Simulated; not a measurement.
# Pt4Se2, PBE0: a self-consistent calculation at fixed positions

Program: an electronic-structure code (development build), plane waves with its own PAW datasets. The cell is a known structure type with other elements put in, at an estimated volume. It was generated, and needn't be a real material.

## Input

Lengths are in Å, energies in eV and positions fractional. Keys for the starting density, mixing and convergence are left out.

```yaml
crystal:
  lattice:
    - [5.482386, 0.0, 0.0]
    - [0.0, 5.991035, 0.0]
    - [0.0, 0.0, 3.633579]
  atoms:
    - { symbol: Pt, position: [0.25, 0.34489, 0.0] }
    - { symbol: Pt, position: [0.75, 0.65511, 0.0] }
    - { symbol: Pt, position: [0.75, 0.15511, 0.5] }
    - { symbol: Pt, position: [0.25, 0.84489, 0.5] }
    - { symbol: Se, position: [0.0, 0.0, 0.0] }
    - { symbol: Se, position: [0.5, 0.5, 0.5] }
kpoints:
  mp_grid: { grid: [2, 2, 4], shift: [0, 0, 0] }
magnetization:
  spin_polarized: false
scf:
  occupations: { method: fermi_dirac }
hamiltonian:
  pseudopotentials: { kind: paw }
  xc: pbe0
basis:
  ecutwfc: 420
```

## Result

The hybrid ran on the mesh above. Its free energy and density were then corrected to a 4×3×5 mesh, by adding the change that a PBE run showed between the two meshes.

- Free energy: -61027.1095 eV per cell, -10171.1849 eV per atom (its zero depends on the PAW datasets)
- Valence electrons: 104
- k-points at the start of the run: 12
- Spin: not polarised

Electrons near each atom are the smooth valence density's integral over a sphere (radii in Å: Pt 1.40, Se 1.40). The spheres may overlap, only waves up to 11 Å⁻¹ are summed, and the values aren't ionic charges.

| Atom | Electrons |
|---|---|
| Pt 1 | 16.97 |
| Pt 2 | 16.97 |
| Pt 3 | 16.97 |
| Pt 4 | 16.97 |
| Se 5 | 15.52 |
| Se 6 | 15.52 |

Long-wave Fourier components of the smooth valence density, as its integral over the cell times exp(-iG·r), in electrons:

| h k l | d, Å | Re | Im |
|---|---|---|---|
| 1 1 0 | 4.045 | 25.0 | 0.00 |
| 1 -1 0 | 4.045 | 25.0 | 0.00 |
| 0 1 1 | 3.107 | -3.15 | 0.00 |
| 0 1 -1 | 3.107 | -3.15 | 0.00 |
| 1 0 1 | 3.029 | 21.6 | 0.00 |
| 1 0 -1 | 3.029 | 21.6 | 0.00 |
| 0 2 0 | 2.995 | 5.43 | 0.00 |
| 2 0 0 | 2.741 | -19.5 | 0.00 |
| 1 1 1 | 2.703 | -32.5 | 0.00 |
| 1 1 -1 | 2.703 | -32.5 | 0.00 |
| 1 -1 1 | 2.703 | 32.5 | 0.00 |
| 1 -1 -1 | 2.703 | 32.5 | 0.00 |
| 1 2 0 | 2.629 | 35.3 | 0.00 |
| 1 -2 0 | 2.629 | -35.3 | 0.00 |

This state isn't known to be the ground state.
